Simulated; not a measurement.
# Sb2Be2Na2, a composed functional: a self-consistent calculation at fixed positions

Program: an electronic-structure code (development build), plane waves with its own PAW datasets. The cell is disordered. It was generated, and needn't be a real material.

## Input

Lengths are in Å, energies in eV and positions fractional. Keys for the starting density, mixing and convergence are left out.

```yaml
crystal:
  lattice:
    - [5.738662, 0.524497, -0.749167]
    - [-1.017156, 4.746126, -0.382905]
    - [0.206335, -1.025611, 5.151469]
  atoms:
    - { symbol: Sb, position: [0.788726, 0.997829, 0.232262] }
    - { symbol: Sb, position: [0.306001, 0.841291, 0.963919] }
    - { symbol: Be, position: [0.582072, 0.464597, 0.034727] }
    - { symbol: Be, position: [0.500916, 0.982792, 0.580363] }
    - { symbol: Na, position: [0.291413, 0.405151, 0.405404] }
    - { symbol: Na, position: [0.972019, 0.267802, 0.825927] }
kpoints:
  mp_grid: { grid: [3, 4, 4], shift: [0.0, 0.0, 0.0] }
magnetization:
  spin_polarized: false
scf:
  occupations: { method: tetrahedron }
  lower_state_search: "off"
hamiltonian:
  pseudopotentials: { kind: paw }
  xc: { exchange: { rpbe: 0.36, b88: 0.64 }, correlation: lyp }
basis:
  ecutwfc: 420
```

## Result

- Free energy: -16156.9908 eV per cell, -2692.8318 eV per atom (its zero depends on the PAW datasets)
- Valence electrons: 52
- k-points at the start of the run: 26
- Spin: not polarised

Electrons near each atom are the smooth valence density's integral over a sphere (radii in Å: Sb 1.40, Be 1.31, Na 1.40). The spheres may overlap, only waves up to 11 Å⁻¹ are summed, and the values aren't ionic charges.

| Atom | Electrons |
|---|---|
| Sb 1 | 13.15 |
| Sb 2 | 13.17 |
| Be 3 | 1.47 |
| Be 4 | 1.47 |
| Na 5 | 8.36 |
| Na 6 | 8.35 |

Long-wave Fourier components of the smooth valence density, as the integral over the cell of the density times exp(-iG·r), in electrons:

| h k l | d, Å | Re | Im |
|---|---|---|---|
| 1 0 0 | 5.719 | 1.85 | -5.20 |
| 0 0 1 | 5.003 | 10.4 | -6.38 |
| 0 1 0 | 4.632 | 10.9 | -2.06 |
| 1 0 -1 | 4.060 | -6.27 | -5.59 |
| 0 1 -1 | 4.032 | 7.64 | 14.9 |
| 1 -1 0 | 3.882 | -4.47 | 19.1 |
| 1 0 1 | 3.527 | 8.69 | 2.03 |
| 1 1 0 | 3.371 | 6.31 | 1.08 |
| 1 -1 1 | 3.312 | -6.70 | -11.9 |
| 1 1 -1 | 3.278 | -11.6 | -15.5 |
| 0 1 1 | 2.993 | 11.2 | 2.16 |
| 1 -1 -1 | 2.869 | -17.5 | 6.83 |
| 2 0 0 | 2.860 | -13.1 | 14.7 |
| 2 0 -1 | 2.649 | -1.92 | -10.5 |

This state isn't known to be the ground state.
